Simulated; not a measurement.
# O6Re2, r2SCAN: a self-consistent calculation at fixed positions

Program: an electronic-structure code (development build), plane waves with its own PAW datasets. The cell is a known structure type with other elements put in, at an estimated volume. It was generated, and needn't be a real material.

## Input

Lengths are in Å, energies in eV and positions fractional. Keys for the starting density, mixing and convergence are left out.

```yaml
crystal:
  lattice:
    - [2.03178449, -3.79084427, 0.0]
    - [0.0, 2.43990508, -3.54196366]
    - [2.52053671, 3.79084427, 0.0]
  atoms:
    - { symbol: O, position: [0.892, 0.75, 0.75] }
    - { symbol: O, position: [0.25, 0.392, 0.75] }
    - { symbol: O, position: [0.608, 0.108, 0.75] }
    - { symbol: O, position: [0.108, 0.25, 0.25] }
    - { symbol: O, position: [0.75, 0.608, 0.25] }
    - { symbol: O, position: [0.392, 0.892, 0.25] }
    - { symbol: Re, position: [0.0, 0.0, 0.0] }
    - { symbol: Re, position: [0.5, 0.5, 0.5] }
kpoints:
  mp_grid: { grid: [5, 5, 5], shift: [0.0, 0.0, 0.0] }
magnetization:
  spin_polarized: false
scf:
  occupations: { method: methfessel_paxton, width: 0.2234 }
  lower_state_search: "off"
hamiltonian:
  pseudopotentials: { kind: paw }
  xc: r2scan
basis:
  ecutwfc: 500
```

## Result

- Free energy: -25156.2414 eV per cell, -3144.5302 eV per atom (its zero depends on the PAW datasets)
- Energy extrapolated to zero smearing: -25156.2422 eV per cell
- Valence electrons: 66
- k-points at the start of the run: 19
- Spin: not polarised

Electrons near each atom are the smooth valence density's integral over a sphere (radii in Å: O 0.95, Re 1.40). The spheres may overlap, only waves up to 11 Å⁻¹ are summed, and the values aren't ionic charges.

| Atom | Electrons |
|---|---|
| O 1 | 6.35 |
| O 2 | 6.35 |
| O 3 | 6.35 |
| O 4 | 6.35 |
| O 5 | 6.35 |
| O 6 | 6.35 |
| Re 7 | 18.55 |
| Re 8 | 18.55 |

Long-wave Fourier components of the smooth valence density, as the integral over the cell of the density times exp(-iG·r), in electrons:

| h k l | d, Å | Re | Im |
|---|---|---|---|
| 0 1 1 | 3.122 | 19.1 | 0.00 |
| 1 0 -1 | 3.122 | 19.1 | 0.00 |
| 1 -1 0 | 3.122 | 19.1 | 0.00 |
| 1 -1 -2 | 2.269 | 9.58 | 0.00 |
| 1 0 1 | 2.269 | 9.58 | 0.00 |
| 0 1 -1 | 2.269 | 9.58 | 0.00 |
| 2 -1 -1 | 2.151 | 0.54 | 0.00 |
| 1 1 0 | 2.151 | 0.54 | 0.00 |
| 1 -2 -1 | 2.151 | 0.54 | 0.00 |
| 0 0 2 | 1.908 | -9.17 | 0.00 |
| 2 -1 -2 | 1.873 | -14.5 | 0.00 |
| 1 1 1 | 1.873 | -14.5 | 0.00 |
| 1 1 -1 | 1.873 | 14.5 | 0.00 |
| 1 -2 -2 | 1.873 | 14.5 | 0.00 |

This state isn't known to be the ground state.
